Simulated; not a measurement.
# K2Bi2Ga6, r2SCAN: a self-consistent calculation at fixed positions

Program: an electronic-structure code (development build), plane waves with its own PAW datasets. The cell is a known structure type with other elements put in, then strained and with its atoms displaced. It was generated, and needn't be a real material.

## Input

Lengths are in Å, energies in eV and positions fractional. Keys for the starting density, mixing and convergence are left out.

```yaml
crystal:
  lattice:
    - [0.020728, 4.886053, 4.860374]
    - [4.839689, 0.033838, 4.847264]
    - [4.837025, 4.870279, 0.036502]
  atoms:
    - { symbol: K, position: [0.253453, 0.228884, 0.296409] }
    - { symbol: K, position: [0.746762, 0.732799, 0.774954] }
    - { symbol: Bi, position: [0.00105, 0.011372, 0.007186] }
    - { symbol: Bi, position: [0.507445, 0.532153, 0.497116] }
    - { symbol: Ga, position: [0.73754, 0.277517, 0.237295] }
    - { symbol: Ga, position: [0.263828, 0.747958, 0.262022] }
    - { symbol: Ga, position: [0.258163, 0.771668, 0.735276] }
    - { symbol: Ga, position: [0.758022, 0.270744, 0.736676] }
    - { symbol: Ga, position: [0.302056, 0.272058, 0.702117] }
    - { symbol: Ga, position: [0.748312, 0.758603, 0.270539] }
kpoints:
  mp_grid: { grid: [3, 3, 3], shift: [0.5, 0.0, 0.0] }
magnetization:
  spin_polarized: false
scf:
  occupations: { method: methfessel_paxton, width: 0.023 }
  lower_state_search: "off"
hamiltonian:
  pseudopotentials: { kind: paw }
  xc: r2scan
basis:
  ecutwfc: 500
```

## Result

- Free energy: -50634.4954 eV per cell, -5063.4495 eV per atom (its zero depends on the PAW datasets)
- Energy extrapolated to zero smearing: -50634.4951 eV per cell
- Valence electrons: 126
- k-points at the start of the run: 14
- Spin: not polarised

Electrons near each atom are the smooth valence density's integral over a sphere (radii in Å: K 1.40, Bi 1.40, Ga 1.40). The spheres may overlap, only waves up to 11 Å⁻¹ are summed, and the values aren't ionic charges.

| Atom | Electrons |
|---|---|
| K 1 | 7.92 |
| K 2 | 7.89 |
| Bi 3 | 13.40 |
| Bi 4 | 13.76 |
| Ga 5 | 12.22 |
| Ga 6 | 12.28 |
| Ga 7 | 12.32 |
| Ga 8 | 12.22 |
| Ga 9 | 12.27 |
| Ga 10 | 12.37 |

Long-wave Fourier components of the smooth valence density, as its integral over the cell times exp(-iG·r), in electrons:

| h k l | d, Å | Re | Im |
|---|---|---|---|
| 1 1 1 | 5.625 | 1.78 | 1.14 |
| 1 0 0 | 5.593 | -6.04 | 1.10 |
| 0 1 0 | 5.574 | -2.63 | 1.82 |
| 0 0 1 | 5.569 | -7.86 | -0.99 |
| 1 0 1 | 4.861 | 31.4 | 4.19 |
| 1 1 0 | 4.835 | 31.5 | -5.79 |
| 0 1 1 | 4.828 | 30.6 | -1.86 |
| 2 1 1 | 3.446 | 10.8 | 4.29 |
| 1 1 2 | 3.432 | 8.41 | -6.89 |
| 1 2 1 | 3.425 | 9.38 | 0.28 |
| 1 -1 0 | 3.419 | 9.68 | -3.64 |
| 0 1 -1 | 3.411 | 9.37 | 1.50 |
| 1 0 -1 | 3.408 | 11.3 | 6.57 |
| 2 1 2 | 2.941 | 3.50 | 0.59 |

This state isn't known to be the ground state.
